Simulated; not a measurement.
# CuHo, r2SCAN: a self-consistent calculation at fixed positions

Program: an electronic-structure code (development build), plane waves with its own PAW datasets. The cell is a known structure type with other elements put in, then strained and with its atoms displaced. It was generated, and needn't be a real material.

## Input

Lengths are in Å, energies in eV and positions fractional. Keys for the starting density, mixing and convergence are left out.

```yaml
crystal:
  lattice:
    - [3.40513, 0.037956, -0.089068]
    - [0.037956, 3.429283, -0.048516]
    - [-0.089068, -0.048516, 3.302789]
  atoms:
    - { symbol: Cu, position: [0.964322, 0.964992, 0.924373] }
    - { symbol: Ho, position: [0.487114, 0.463427, 0.54829] }
kpoints:
  mp_grid: { grid: [5, 5, 6], shift: [0.5, 0.5, 0.0] }
magnetization:
  spin_polarized: false
scf:
  occupations: { method: gaussian, width: 0.0352 }
  lower_state_search: standard
hamiltonian:
  pseudopotentials: { kind: paw }
  xc: r2scan
basis:
  ecutwfc: 500
```

## Result

- Free energy: -17958.9964 eV per cell, -8979.4982 eV per atom (its zero depends on the PAW datasets)
- Energy extrapolated to zero smearing: -17958.9909 eV per cell
- Valence electrons: 40
- k-points at the start of the run: 76
- Spin: not polarised

Electrons near each atom are the smooth valence density's integral over a sphere (radii in Å: Cu 1.40, Ho 1.40). The spheres may overlap, only waves up to 11 Å⁻¹ are summed, and the values aren't ionic charges.

| Atom | Electrons |
|---|---|
| Cu 1 | 18.63 |
| Ho 2 | 19.09 |

Long-wave Fourier components of the smooth valence density, as the integral over the cell of the density times exp(-iG·r), in electrons:

| h k l | d, Å | Re | Im |
|---|---|---|---|
| 0 1 0 | 3.428 | 0.75 | 0.02 |
| 1 0 0 | 3.401 | 0.42 | 2.25 |
| 0 0 1 | 3.298 | -0.22 | 11.3 |
| 1 1 0 | 2.440 | 22.7 | 9.14 |
| 1 0 -1 | 2.433 | 23.3 | 1.07 |
| 0 1 -1 | 2.411 | 22.3 | 2.51 |
| 1 -1 0 | 2.389 | 24.0 | -1.62 |
| 0 1 1 | 2.344 | 20.8 | 7.34 |
| 1 0 1 | 2.308 | 20.3 | 5.70 |
| 1 1 -1 | 2.018 | 3.55 | -5.88 |
| 1 -1 -1 | 1.951 | 0.79 | -6.44 |
| 1 -1 1 | 1.919 | 1.59 | 8.98 |
| 1 1 1 | 1.910 | -2.35 | 8.60 |
| 0 2 0 | 1.714 | 15.7 | 7.58 |

This state isn't known to be the ground state. Spin polarisation was switched off, and a magnetic state may lie much lower.
